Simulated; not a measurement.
# La3Si7, r2SCAN: a self-consistent calculation at fixed positions

Program: an electronic-structure code (development build), plane waves with its own PAW datasets. The cell is a known structure type with other elements put in, then strained and with its atoms displaced. It was generated, and needn't be a real material.

## Input

Lengths are in Å, energies in eV and positions fractional. Keys for the starting density, mixing and convergence are left out.

```yaml
crystal:
  lattice:
    - [4.297158, -0.066036, -0.043667]
    - [2.336894, -12.109085, 0.230612]
    - [0.044513, 0.09024, -4.19062]
  atoms:
    - { symbol: La, position: [0.965046, 0.990329, 0.062519] }
    - { symbol: La, position: [0.204954, 0.625199, 0.003639] }
    - { symbol: La, position: [0.811411, 0.383151, 0.027549] }
    - { symbol: Si, position: [0.449157, 0.010313, 0.537219] }
    - { symbol: Si, position: [0.381089, 0.17032, 0.029834] }
    - { symbol: Si, position: [0.660548, 0.802545, 0.001196] }
    - { symbol: Si, position: [0.086723, 0.802363, 0.501201] }
    - { symbol: Si, position: [0.903852, 0.18492, 0.456793] }
    - { symbol: Si, position: [0.307834, 0.414969, 0.531487] }
    - { symbol: Si, position: [0.723679, 0.577387, 0.496908] }
kpoints:
  mp_grid: { grid: [4, 2, 4], shift: [0.5, 0.0, 0.5] }
magnetization:
  spin_polarized: false
scf:
  occupations: { method: fermi_dirac }
  lower_state_search: "off"
hamiltonian:
  pseudopotentials: { kind: paw }
  xc: r2scan
basis:
  ecutwfc: 500
```

## Result

- Free energy: -23268.4613 eV per cell, -2326.8461 eV per atom (its zero depends on the PAW datasets)
- Energy extrapolated to zero smearing: -23268.3786 eV per cell
- Valence electrons: 61
- k-points at the start of the run: 16
- Spin: not polarised

Electrons near each atom are the smooth valence density's integral over a sphere (radii in Å: La 1.40, Si 1.40). The spheres may overlap, only waves up to 11 Å⁻¹ are summed, and the values aren't ionic charges.

| Atom | Electrons |
|---|---|
| La 1 | 8.42 |
| La 2 | 8.37 |
| La 3 | 8.31 |
| Si 4 | 3.12 |
| Si 5 | 3.07 |
| Si 6 | 3.09 |
| Si 7 | 3.09 |
| Si 8 | 3.08 |
| Si 9 | 3.17 |
| Si 10 | 3.18 |

Long-wave Fourier components of the smooth valence density, as its integral over the cell times exp(-iG·r), in electrons:

| h k l | d, Å | Re | Im |
|---|---|---|---|
| 0 1 0 | 12.063 | -1.74 | 0.99 |
| 0 2 0 | 6.032 | 6.84 | -0.27 |
| 1 1 0 | 4.252 | 7.66 | 1.38 |
| 1 0 0 | 4.205 | 8.11 | 1.08 |
| 0 0 1 | 4.187 | 12.2 | -3.78 |
| 0 3 0 | 4.021 | 8.61 | -1.25 |
| 0 1 -1 | 4.009 | -0.37 | 2.60 |
| 0 1 1 | 3.904 | -2.34 | -0.80 |
| 1 2 0 | 3.839 | -5.76 | 2.44 |
| 1 -1 0 | 3.740 | -2.62 | -0.13 |
| 0 2 -1 | 3.511 | 2.04 | 1.53 |
| 0 2 1 | 3.373 | 2.38 | -0.72 |
| 1 3 0 | 3.260 | 8.31 | 0.45 |
| 1 -2 0 | 3.159 | 8.98 | -0.26 |

This state isn't known to be the ground state.
